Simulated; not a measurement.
# K4Cd3Ir, r2SCAN: a self-consistent calculation at fixed positions

Program: an electronic-structure code (development build), plane waves with its own PAW datasets. The cell is a known structure type with other elements put in, at an estimated volume. It was generated, and needn't be a real material.

## Input

Lengths are in Å, energies in eV and positions fractional. Keys for the starting density, mixing and convergence are left out.

```yaml
crystal:
  lattice:
    - [6.40049513, 0.0, 0.0]
    - [0.0, 6.40049513, 0.0]
    - [0.0, 0.0, 6.40049513]
  atoms:
    - { symbol: K, position: [0.0, 0.0, 0.0] }
    - { symbol: K, position: [0.5, 0.5, 0.0] }
    - { symbol: K, position: [0.5, 0.0, 0.5] }
    - { symbol: K, position: [0.0, 0.5, 0.5] }
    - { symbol: Cd, position: [0.0, 0.5, 0.0] }
    - { symbol: Cd, position: [0.0, 0.0, 0.5] }
    - { symbol: Cd, position: [0.5, 0.0, 0.0] }
    - { symbol: Ir, position: [0.5, 0.5, 0.5] }
kpoints:
  mp_grid: { grid: [3, 3, 3], shift: [0.5, 0.5, 0.5] }
magnetization:
  spin_polarized: false
scf:
  occupations: { method: fermi_dirac }
  lower_state_search: "off"
hamiltonian:
  pseudopotentials: { kind: paw }
  xc: r2scan
basis:
  ecutwfc: 500
```

## Result

- Free energy: -42917.5782 eV per cell, -5364.6973 eV per atom (its zero depends on the PAW datasets)
- Energy extrapolated to zero smearing: -42917.4849 eV per cell
- Valence electrons: 113
- k-points at the start of the run: 4
- Spin: not polarised

Electrons near each atom are the smooth valence density's integral over a sphere (radii in Å: K 1.40, Cd 1.40, Ir 1.40). The spheres may overlap, only waves up to 11 Å⁻¹ are summed, and the values aren't ionic charges.

| Atom | Electrons |
|---|---|
| K 1 | 7.91 |
| K 2 | 7.91 |
| K 3 | 7.91 |
| K 4 | 7.91 |
| Cd 5 | 18.71 |
| Cd 6 | 18.71 |
| Cd 7 | 18.71 |
| Ir 8 | 15.71 |

Long-wave Fourier components of the smooth valence density, as its integral over the cell times exp(-iG·r), in electrons:

| h k l | d, Å | Re | Im |
|---|---|---|---|
| 0 0 1 | 6.401 | 2.73 | 0.00 |
| 0 1 0 | 6.401 | 2.73 | 0.00 |
| 1 0 0 | 6.401 | 2.73 | 0.00 |
| 0 1 1 | 4.526 | -2.99 | 0.00 |
| 0 1 -1 | 4.526 | -2.99 | 0.00 |
| 1 0 1 | 4.526 | -2.99 | 0.00 |
| 1 0 -1 | 4.526 | -2.99 | 0.00 |
| 1 1 0 | 4.526 | -2.99 | 0.00 |
| 1 -1 0 | 4.526 | -2.99 | 0.00 |
| 1 1 1 | 3.695 | -33.9 | 0.00 |
| 1 1 -1 | 3.695 | -33.9 | 0.00 |
| 1 -1 1 | 3.695 | -33.9 | 0.00 |
| 1 -1 -1 | 3.695 | -33.9 | 0.00 |
| 0 0 2 | 3.200 | 74.0 | 0.00 |

This state isn't known to be the ground state.
